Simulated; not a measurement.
# Co2N2, r2SCAN: a self-consistent calculation at fixed positions

Program: an electronic-structure code (development build), plane waves with its own PAW datasets. The cell is a known structure type with other elements put in, at an estimated volume. It was generated, and needn't be a real material.

## Input

Lengths are in Å, energies in eV and positions fractional. Keys for the starting density, mixing and convergence are left out.

```yaml
crystal:
  lattice:
    - [1.484345, 2.570956, 0.0]
    - [-1.484345, 2.570956, 0.0]
    - [0.0, 0.0, 4.847606]
  atoms:
    - { symbol: Co, position: [0.3333, 0.3334, 0.0] }
    - { symbol: Co, position: [0.6666, 0.6667, 0.5] }
    - { symbol: "N", position: [0.3333, 0.3334, 0.382] }
    - { symbol: "N", position: [0.6666, 0.6667, 0.882] }
kpoints:
  mp_grid: { grid: [7, 7, 4], shift: [0.0, 0.0, 0.5] }
magnetization:
  spin_polarized: false
scf:
  occupations: { method: fermi_dirac, width: 0.1187 }
  lower_state_search: "off"
hamiltonian:
  pseudopotentials: { kind: paw }
  xc: r2scan
basis:
  ecutwfc: 500
```

## Result

- Free energy: -11031.9312 eV per cell, -2757.9828 eV per atom (its zero depends on the PAW datasets)
- Energy extrapolated to zero smearing: -11031.8654 eV per cell
- Valence electrons: 44
- k-points at the start of the run: 32
- Spin: not polarised

Electrons near each atom are the smooth valence density's integral over a sphere (radii in Å: Co 1.39, N 1.02). The spheres may overlap, only waves up to 11 Å⁻¹ are summed, and the values aren't ionic charges.

| Atom | Electrons |
|---|---|
| Co 1 | 18.09 |
| Co 2 | 18.09 |
| N 3 | 5.17 |
| N 4 | 5.17 |

Long-wave Fourier components of the smooth valence density, as the integral over the cell of the density times exp(-iG·r), in electrons:

| h k l | d, Å | Re | Im |
|---|---|---|---|
| 0 1 0 | 2.571 | -14.4 | 0.00 |
| 1 0 0 | 2.571 | -14.4 | 0.00 |
| 1 1 0 | 2.571 | -14.4 | 0.00 |
| 0 0 2 | 2.424 | 22.6 | 5.51 |
| 0 1 1 | 2.271 | -2.96 | -15.1 |
| 0 1 -1 | 2.271 | 2.95 | -15.1 |
| 1 0 1 | 2.271 | -2.95 | -15.1 |
| 1 0 -1 | 2.271 | 2.96 | -15.1 |
| 1 1 1 | 2.271 | 2.96 | 15.1 |
| 1 1 -1 | 2.271 | -2.96 | 15.1 |
| 0 1 2 | 1.764 | -8.69 | -1.55 |
| 0 1 -2 | 1.764 | -8.69 | 1.56 |
| 1 0 2 | 1.764 | -8.69 | -1.56 |
| 1 0 -2 | 1.764 | -8.69 | 1.55 |

This state isn't known to be the ground state. Spin polarisation was switched off, and a magnetic state may lie much lower.
